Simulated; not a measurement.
# Al17N18, PBE: a self-consistent calculation at fixed positions

Program: an electronic-structure code (development build), plane waves with its own PAW datasets. The cell is a crystal's, with a point defect. It was generated, and needn't be a real material.

## Input

Lengths are in Å, energies in eV and positions fractional. Keys for the starting density, mixing and convergence are left out.

```yaml
crystal:
  lattice:
    - [9.35978475, 0.0, 0.0]
    - [-4.67989238, 8.10581137, 0.0]
    - [0.0, 0.0, 5.03868412]
  atoms:
    - { symbol: Al, position: [0.111111111, 0.222222222, 0.0] }
    - { symbol: Al, position: [0.111111111, 0.555555556, 0.0] }
    - { symbol: Al, position: [0.444444444, 0.888888889, 0.0] }
    - { symbol: Al, position: [0.444444444, 0.222222222, 0.0] }
    - { symbol: Al, position: [0.444444444, 0.555555556, 0.0] }
    - { symbol: Al, position: [0.777777778, 0.888888889, 0.0] }
    - { symbol: Al, position: [0.777777778, 0.222222222, 0.0] }
    - { symbol: Al, position: [0.777777778, 0.555555556, 0.0] }
    - { symbol: Al, position: [0.222222222, 0.777777778, 0.5] }
    - { symbol: Al, position: [0.222222222, 0.111111111, 0.5] }
    - { symbol: Al, position: [0.222222222, 0.444444444, 0.5] }
    - { symbol: Al, position: [0.555555556, 0.777777778, 0.5] }
    - { symbol: Al, position: [0.555555556, 0.111111111, 0.5] }
    - { symbol: Al, position: [0.555555556, 0.444444444, 0.5] }
    - { symbol: Al, position: [0.888888889, 0.777777778, 0.5] }
    - { symbol: Al, position: [0.888888889, 0.111111111, 0.5] }
    - { symbol: Al, position: [0.888888889, 0.444444444, 0.5] }
    - { symbol: "N", position: [0.111111111, 0.888888889, 0.379], spin: 0.5 }
    - { symbol: "N", position: [0.111111111, 0.222222222, 0.379] }
    - { symbol: "N", position: [0.111111111, 0.555555556, 0.379] }
    - { symbol: "N", position: [0.444444444, 0.888888889, 0.379] }
    - { symbol: "N", position: [0.444444444, 0.222222222, 0.379] }
    - { symbol: "N", position: [0.444444444, 0.555555556, 0.379] }
    - { symbol: "N", position: [0.777777778, 0.888888889, 0.379] }
    - { symbol: "N", position: [0.777777778, 0.222222222, 0.379] }
    - { symbol: "N", position: [0.777777778, 0.555555556, 0.379] }
    - { symbol: "N", position: [0.222222222, 0.777777778, 0.879], spin: 0.5 }
    - { symbol: "N", position: [0.222222222, 0.111111111, 0.879], spin: 0.5 }
    - { symbol: "N", position: [0.222222222, 0.444444444, 0.879] }
    - { symbol: "N", position: [0.555555556, 0.777777778, 0.879] }
    - { symbol: "N", position: [0.555555556, 0.111111111, 0.879] }
    - { symbol: "N", position: [0.555555556, 0.444444444, 0.879] }
    - { symbol: "N", position: [0.888888889, 0.777777778, 0.879], spin: 0.5 }
    - { symbol: "N", position: [0.888888889, 0.111111111, 0.879] }
    - { symbol: "N", position: [0.888888889, 0.444444444, 0.879] }
kpoints:
  mp_grid: { grid: [3, 3, 4], shift: [0.0, 0.0, 0.0] }
magnetization:
  spin_polarized: true
scf:
  occupations: { method: fermi_dirac }
hamiltonian:
  pseudopotentials: { kind: paw }
  xc: pbe
basis:
  ecutwfc: 420
total_charge: -1
```

## Result

- Free energy: -16082.1759 eV per cell, -459.4907 eV per atom (its zero depends on the PAW datasets)
- Energy extrapolated to zero smearing: -16082.1276 eV per cell
- Valence electrons: 142
- k-points at the start of the run: 10
- Spin: collinear
- Total spin moment of the cell: about 2.0 μB

Electrons near each atom are the smooth valence density's integral over a sphere (radii in Å: Al 1.40, N 1.02). The spheres may overlap, only waves up to 11 Å⁻¹ are summed, and the values aren't ionic charges. The spin moments are the program's own, from other spheres that don't overlap.

| Atom | Electrons | Spin moment, μB |
|---|---|---|
| Al 1 | 3.37 | 0.00 |
| Al 2 | 3.37 | 0.00 |
| Al 3 | 3.37 | 0.00 |
| Al 4 | 3.37 | 0.00 |
| Al 5 | 3.37 | 0.00 |
| Al 6 | 3.37 | 0.00 |
| Al 7 | 3.39 | 0.00 |
| Al 8 | 3.37 | 0.00 |
| Al 9 | 3.35 | 0.00 |
| Al 10 | 3.35 | 0.00 |
| Al 11 | 3.38 | 0.00 |
| Al 12 | 3.38 | 0.00 |
| Al 13 | 3.38 | 0.00 |
| Al 14 | 3.38 | 0.00 |
| Al 15 | 3.35 | 0.00 |
| Al 16 | 3.38 | 0.00 |
| Al 17 | 3.38 | 0.00 |
| N 18 | 4.89 | 0.47 |
| N 19 | 5.17 | 0.00 |
| N 20 | 5.17 | 0.00 |
| N 21 | 5.17 | 0.00 |
| N 22 | 5.17 | 0.00 |
| N 23 | 5.17 | 0.00 |
| N 24 | 5.17 | 0.00 |
| N 25 | 5.17 | 0.00 |
| N 26 | 5.17 | 0.00 |
| N 27 | 4.93 | 0.29 |
| N 28 | 4.93 | 0.29 |
| N 29 | 5.16 | 0.03 |
| N 30 | 5.16 | 0.03 |
| N 31 | 5.17 | 0.00 |
| N 32 | 5.16 | 0.03 |
| N 33 | 4.93 | 0.29 |
| N 34 | 5.17 | 0.00 |
| N 35 | 5.17 | 0.00 |

Long-wave Fourier components of the smooth valence density, as its integral over the cell times exp(-iG·r), in electrons:

| h k l | d, Å | Re | Im |
|---|---|---|---|
| 1 0 0 | 8.106 | -1.71 | 1.43 |
| 1 -1 0 | 8.106 | -0.39 | 2.19 |
| 0 1 0 | 8.106 | -1.71 | -1.43 |
| 0 0 1 | 5.039 | -1.47 | 0.09 |
| 2 -1 0 | 4.680 | 0.72 | 1.26 |
| 1 1 0 | 4.680 | -1.45 | 0.00 |
| 1 -2 0 | 4.680 | 0.72 | 1.26 |
| 0 1 1 | 4.279 | -0.92 | -0.72 |
| 0 1 -1 | 4.279 | -0.86 | -0.77 |
| 1 0 1 | 4.279 | -0.86 | 0.77 |
| 1 0 -1 | 4.279 | -0.92 | 0.72 |
| 1 -1 1 | 4.279 | -0.17 | 1.15 |
| 1 -1 -1 | 4.279 | -0.24 | 1.13 |
| 2 0 0 | 4.053 | -0.25 | 1.12 |

This state isn't known to be the ground state.
